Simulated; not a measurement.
# CuO2CaBr2, PBE: a self-consistent calculation at fixed positions

Program: an electronic-structure code (development build), plane waves with its own PAW datasets. The cell is a crystal's, with a point defect. It was generated, and needn't be a real material.

## Input

Lengths are in Å, energies in eV and positions fractional. Keys for the starting density, mixing and convergence are left out.

```yaml
crystal:
  lattice:
    - [0.121892, 3.714837, 0.001337]
    - [3.685557, 0.121892, -0.016279]
    - [1.939987, 1.915387, -8.390308]
  atoms:
    - { symbol: Cu, position: [0.993188, 0.007725, 0.994181] }
    - { symbol: O, position: [0.505989, 0.004398, 0.998786] }
    - { symbol: O, position: [0.996731, 0.500695, 0.996382] }
    - { symbol: Ca, position: [0.580419, 0.59419, 0.822061] }
    - { symbol: Br, position: [0.181974, 0.171629, 0.661191] }
    - { symbol: Br, position: [0.824873, 0.831176, 0.334338] }
kpoints:
  mp_grid: { grid: [5, 5, 2], shift: [0.5, 0.5, 0.0] }
magnetization:
  spin_polarized: false
scf:
  occupations: { method: fermi_dirac }
  lower_state_search: "off"
hamiltonian:
  pseudopotentials: { kind: paw }
  xc: pbe
basis:
  ecutwfc: 420
```

## Result

- Free energy: -15143.5590 eV per cell, -2523.9265 eV per atom (its zero depends on the PAW datasets)
- Energy extrapolated to zero smearing: -15143.4276 eV per cell
- Valence electrons: 55
- k-points at the start of the run: 26
- Spin: not polarised

Electrons near each atom are the smooth valence density's integral over a sphere (radii in Å: Cu 1.40, O 0.95, Ca 1.40, Br 1.40). The spheres may overlap, only waves up to 11 Å⁻¹ are summed, and the values aren't ionic charges.

| Atom | Electrons |
|---|---|
| Cu 1 | 19.67 |
| O 2 | 5.64 |
| O 3 | 5.64 |
| Ca 4 | 8.68 |
| Br 5 | 6.13 |
| Br 6 | 5.76 |

Long-wave Fourier components of the smooth valence density, as its integral over the cell times exp(-iG·r), in electrons:

| h k l | d, Å | Re | Im |
|---|---|---|---|
| 0 0 1 | 8.383 | 27.3 | 8.80 |
| 0 0 2 | 4.191 | 18.0 | 6.96 |
| 1 0 0 | 3.622 | 13.0 | 3.88 |
| 1 0 1 | 3.620 | 14.2 | -2.06 |
| 0 1 1 | 3.601 | 13.6 | -3.48 |
| 0 1 0 | 3.587 | 13.6 | 2.59 |
| 1 0 -1 | 3.092 | 8.84 | 6.22 |
| 1 0 2 | 3.088 | 9.33 | -3.57 |
| 0 1 2 | 3.086 | 8.93 | -5.69 |
| 0 1 -1 | 3.061 | 9.29 | 4.47 |
| 0 0 3 | 2.794 | 21.8 | 0.98 |
| 1 1 1 | 2.703 | 15.1 | 0.54 |
| 1 1 2 | 2.576 | 5.65 | 5.37 |
| 1 1 0 | 2.568 | 5.34 | -4.21 |

This state isn't known to be the ground state.
